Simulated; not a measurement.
# Rh2Bi2, PBE: a self-consistent calculation at fixed positions

Program: an electronic-structure code (development build), plane waves with its own PAW datasets. The cell is strained, with displaced atoms. It was generated, and needn't be a real material.

## Input

Lengths are in Å, energies in eV and positions fractional. Keys for the starting density, mixing and convergence are left out.

```yaml
crystal:
  lattice:
    - [4.041619, 0.028536, -0.025782]
    - [-1.996097, 3.507311, 0.018548]
    - [-0.035662, 0.009036, 5.56248]
  atoms:
    - { symbol: Rh, position: [0.039824, 0.052941, 0.943809] }
    - { symbol: Rh, position: [0.992204, 0.989215, 0.512135] }
    - { symbol: Bi, position: [0.332916, 0.729287, 0.246008] }
    - { symbol: Bi, position: [0.706281, 0.318875, 0.692896] }
kpoints:
  mp_grid: { grid: [5, 5, 3], shift: [0.5, 0.5, 0.5] }
magnetization:
  spin_polarized: false
scf:
  occupations: { method: fermi_dirac }
  lower_state_search: "off"
hamiltonian:
  pseudopotentials: { kind: paw }
  xc: pbe
basis:
  ecutwfc: 420
```

## Result

- Free energy: -37597.3990 eV per cell, -9399.3497 eV per atom (its zero depends on the PAW datasets)
- Energy extrapolated to zero smearing: -37597.3589 eV per cell
- Valence electrons: 64
- k-points at the start of the run: 38
- Spin: not polarised

Electrons near each atom are the smooth valence density's integral over a sphere (radii in Å: Rh 1.40, Bi 1.40). The spheres may overlap, only waves up to 11 Å⁻¹ are summed, and the values aren't ionic charges.

| Atom | Electrons |
|---|---|
| Rh 1 | 16.51 |
| Rh 2 | 16.86 |
| Bi 3 | 12.98 |
| Bi 4 | 13.27 |

Long-wave Fourier components of the smooth valence density, as its integral over the cell times exp(-iG·r), in electrons:

| h k l | d, Å | Re | Im |
|---|---|---|---|
| 0 0 1 | 5.562 | -4.79 | 5.47 |
| 1 0 0 | 3.527 | 16.7 | -1.52 |
| 0 1 0 | 3.521 | 18.4 | -2.35 |
| 1 -1 0 | 3.484 | 9.86 | 0.39 |
| 1 0 -1 | 2.991 | 12.7 | -12.2 |
| 0 1 1 | 2.980 | 15.5 | 0.93 |
| 0 1 -1 | 2.971 | -15.6 | -3.61 |
| 1 -1 -1 | 2.970 | -7.91 | -2.23 |
| 1 0 1 | 2.966 | -13.2 | 0.48 |
| 1 -1 1 | 2.936 | 10.3 | 7.99 |
| 0 0 2 | 2.781 | 4.96 | -0.12 |
| 1 0 -2 | 2.194 | 12.4 | -5.01 |
| 1 -1 -2 | 2.187 | 22.8 | -6.80 |
| 0 1 2 | 2.186 | 14.1 | 2.04 |

This state isn't known to be the ground state.
